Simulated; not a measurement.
# Pd4Al2, r2SCAN: a self-consistent calculation at fixed positions

Program: an electronic-structure code (development build), plane waves with its own PAW datasets. The cell is a known structure type with other elements put in, at an estimated volume. It was generated, and needn't be a real material.

## Input

Lengths are in Å, energies in eV and positions fractional. Keys for the starting density, mixing and convergence are left out.

```yaml
crystal:
  lattice:
    - [-4.493576, 0.0, 0.0]
    - [0.0, 0.0, 4.614454]
    - [0.0, 4.068586, 2.307227]
  atoms:
    - { symbol: Pd, position: [0.5, 0.83, 0.34] }
    - { symbol: Pd, position: [0.5, 0.17, 0.66] }
    - { symbol: Pd, position: [0.0, 0.39, 0.34] }
    - { symbol: Pd, position: [0.0, 0.73, 0.66] }
    - { symbol: Al, position: [0.0, 0.06, 0.0] }
    - { symbol: Al, position: [0.5, 0.5, 0.0] }
kpoints:
  mp_grid: { grid: [4, 5, 5], shift: [0.5, 0.0, 0.5] }
magnetization:
  spin_polarized: false
scf:
  occupations: { method: fermi_dirac }
  lower_state_search: "off"
hamiltonian:
  pseudopotentials: { kind: paw }
  xc: r2scan
basis:
  ecutwfc: 500
```

## Result

- Free energy: -29027.4751 eV per cell, -4837.9125 eV per atom (its zero depends on the PAW datasets)
- Energy extrapolated to zero smearing: -29027.4365 eV per cell
- Valence electrons: 78
- k-points at the start of the run: 18
- Spin: not polarised

Electrons near each atom are the smooth valence density's integral over a sphere (radii in Å: Pd 1.40, Al 1.40). The spheres may overlap, only waves up to 11 Å⁻¹ are summed, and the values aren't ionic charges.

| Atom | Electrons |
|---|---|
| Pd 1 | 17.60 |
| Pd 2 | 17.60 |
| Pd 3 | 17.60 |
| Pd 4 | 17.60 |
| Al 5 | 2.27 |
| Al 6 | 2.27 |

Long-wave Fourier components of the smooth valence density, as its integral over the cell times exp(-iG·r), in electrons:

| h k l | d, Å | Re | Im |
|---|---|---|---|
| 0 0 1 | 4.069 | -27.8 | 0.00 |
| 0 1 0 | 4.014 | 0.86 | 4.53 |
| 0 1 1 | 4.014 | 0.86 | 4.53 |
| 1 1 0 | 2.994 | -20.8 | 3.97 |
| 1 1 1 | 2.994 | -20.8 | 3.97 |
| 1 -1 0 | 2.994 | -20.8 | -3.97 |
| 1 -1 -1 | 2.994 | -20.8 | -3.97 |
| 0 1 2 | 2.338 | -1.28 | -6.68 |
| 0 1 -1 | 2.338 | -1.28 | -6.68 |
| 0 2 1 | 2.307 | 31.1 | -12.3 |
| 2 0 0 | 2.247 | 34.7 | 0.00 |
| 1 1 2 | 2.074 | 29.8 | -5.69 |
| 1 1 -1 | 2.074 | 29.8 | -5.69 |
| 1 -1 1 | 2.074 | 29.8 | 5.69 |

This state isn't known to be the ground state.
